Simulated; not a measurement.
# Sn2FeMoO6, PBE: a self-consistent calculation at fixed positions

Program: an electronic-structure code (development build), plane waves with its own PAW datasets. The cell is a known structure type with other elements put in, then strained and with its atoms displaced. It was generated, and needn't be a real material.

## Input

Lengths are in Å, energies in eV and positions fractional. Keys for the starting density, mixing and convergence are left out.

```yaml
crystal:
  lattice:
    - [-0.025588, 4.117987, 3.953918]
    - [3.82766, 0.078312, 3.850018]
    - [3.780294, 3.966721, 0.125679]
  atoms:
    - { symbol: Sn, position: [0.244666, 0.224306, 0.291095] }
    - { symbol: Sn, position: [0.78585, 0.696878, 0.765655] }
    - { symbol: Fe, position: [0.519967, 0.472649, 0.525558] }
    - { symbol: Mo, position: [0.03133, 0.983677, 0.966335] }
    - { symbol: O, position: [0.739293, 0.223198, 0.286638] }
    - { symbol: O, position: [0.208132, 0.794239, 0.250306] }
    - { symbol: O, position: [0.269391, 0.780098, 0.727991] }
    - { symbol: O, position: [0.772431, 0.25145, 0.764277] }
    - { symbol: O, position: [0.237663, 0.211585, 0.787925] }
    - { symbol: O, position: [0.779923, 0.759467, 0.206533] }
kpoints:
  mp_grid: { grid: [4, 4, 4], shift: [0.5, 0.0, 0.5] }
magnetization:
  spin_polarized: false
scf:
  occupations: { method: fermi_dirac }
  lower_state_search: "off"
hamiltonian:
  pseudopotentials: { kind: paw }
  xc: pbe
basis:
  ecutwfc: 420
```

## Result

- Free energy: -24884.6467 eV per cell, -2488.4647 eV per atom (its zero depends on the PAW datasets)
- Energy extrapolated to zero smearing: -24884.6014 eV per cell
- Valence electrons: 94
- k-points at the start of the run: 32
- Spin: not polarised

Electrons near each atom are the smooth valence density's integral over a sphere (radii in Å: Sn 1.40, Fe 1.40, Mo 1.40, O 0.95). The spheres may overlap, only waves up to 11 Å⁻¹ are summed, and the values aren't ionic charges.

| Atom | Electrons |
|---|---|
| Sn 1 | 11.96 |
| Sn 2 | 11.95 |
| Fe 3 | 16.12 |
| Mo 4 | 15.20 |
| O 5 | 5.66 |
| O 6 | 5.70 |
| O 7 | 5.92 |
| O 8 | 5.76 |
| O 9 | 5.89 |
| O 10 | 5.74 |

Long-wave Fourier components of the smooth valence density, as its integral over the cell times exp(-iG·r), in electrons:

| h k l | d, Å | Re | Im |
|---|---|---|---|
| 1 0 0 | 4.588 | 1.96 | -0.40 |
| 1 1 1 | 4.550 | -0.01 | 2.41 |
| 0 1 0 | 4.433 | 0.01 | -1.81 |
| 0 0 1 | 4.361 | -3.74 | 4.49 |
| 1 0 1 | 3.997 | 13.4 | 0.49 |
| 1 1 0 | 3.834 | 13.0 | -4.67 |
| 0 1 1 | 3.816 | 12.3 | 1.49 |
| 2 1 1 | 2.852 | 24.9 | -5.46 |
| 1 -1 0 | 2.787 | 23.1 | -13.0 |
| 1 1 2 | 2.735 | 23.0 | -0.58 |
| 1 2 1 | 2.714 | 23.6 | 2.61 |
| 1 0 -1 | 2.696 | 23.7 | 0.11 |
| 0 1 -1 | 2.689 | 22.1 | 9.28 |
| 2 0 1 | 2.443 | -8.76 | 3.49 |

This state isn't known to be the ground state.
